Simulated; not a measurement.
# Bi2O4ClEu, a composed functional: a self-consistent calculation at fixed positions

Program: an electronic-structure code (development build), plane waves with its own PAW datasets. The cell is strained, with displaced atoms. It was generated, and needn't be a real material.

## Input

Lengths are in Å, energies in eV and positions fractional. Keys for the starting density, mixing and convergence are left out.

```yaml
crystal:
  lattice:
    - [3.931239, 0.057749, 0.000141]
    - [0.057749, 3.842401, -0.031216]
    - [0.000326, -0.071855, 8.871735]
  atoms:
    - { symbol: Bi, position: [0.506142, 0.50605, 0.706185] }
    - { symbol: Bi, position: [0.486297, 0.496971, 0.275998] }
    - { symbol: O, position: [0.50186, 0.007173, 0.864296] }
    - { symbol: O, position: [0.982772, 0.55341, 0.824273] }
    - { symbol: O, position: [0.487897, 0.971756, 0.159334] }
    - { symbol: O, position: [0.950401, 0.485715, 0.157498] }
    - { symbol: Cl, position: [0.029261, 0.984974, 0.502196] }
    - { symbol: Eu, position: [0.036828, 0.985749, 0.008186] }
kpoints:
  mp_grid: { grid: [5, 5, 2], shift: [0.0, 0.5, 0.5] }
magnetization:
  spin_polarized: false
scf:
  occupations: { method: fermi_dirac }
  lower_state_search: "off"
hamiltonian:
  pseudopotentials: { kind: paw }
  xc: { exchange: { rpbe: 0.75, slater: 0.25 }, correlation: lda }
basis:
  ecutwfc: 420
```

## Result

- Free energy: -36958.5197 eV per cell, -4619.8150 eV per atom (its zero depends on the PAW datasets)
- Energy extrapolated to zero smearing: -36958.2181 eV per cell
- Valence electrons: 78
- k-points at the start of the run: 25
- Spin: not polarised

Electrons near each atom are the smooth valence density's integral over a sphere (radii in Å: Bi 1.40, O 0.95, Cl 1.28, Eu 1.40). The spheres may overlap, only waves up to 11 Å⁻¹ are summed, and the values aren't ionic charges.

| Atom | Electrons |
|---|---|
| Bi 1 | 12.66 |
| Bi 2 | 12.84 |
| O 3 | 5.67 |
| O 4 | 5.70 |
| O 5 | 5.77 |
| O 6 | 5.76 |
| Cl 7 | 6.24 |
| Eu 8 | 14.89 |

Long-wave Fourier components of the smooth valence density, as the integral over the cell of the density times exp(-iG·r), in electrons:

| h k l | d, Å | Re | Im |
|---|---|---|---|
| 0 0 1 | 8.871 | 16.0 | -1.20 |
| 0 0 2 | 4.435 | -9.75 | -3.69 |
| 1 0 0 | 3.930 | -3.69 | -2.25 |
| 0 1 0 | 3.841 | -2.89 | 3.55 |
| 1 0 1 | 3.594 | 8.65 | -0.11 |
| 1 0 -1 | 3.592 | 10.3 | -1.35 |
| 0 1 -1 | 3.546 | 13.2 | 2.06 |
| 0 1 1 | 3.504 | 10.4 | 0.61 |
| 0 0 3 | 2.957 | -1.84 | 0.60 |
| 1 0 2 | 2.942 | 25.1 | -3.32 |
| 1 0 -2 | 2.941 | 23.8 | -2.83 |
| 0 1 -2 | 2.927 | 28.7 | -1.53 |
| 0 1 2 | 2.880 | 27.6 | 1.60 |
| 1 1 0 | 2.788 | 9.77 | -2.89 |

This state isn't known to be the ground state. Spin polarisation was switched off, and a magnetic state may lie much lower.
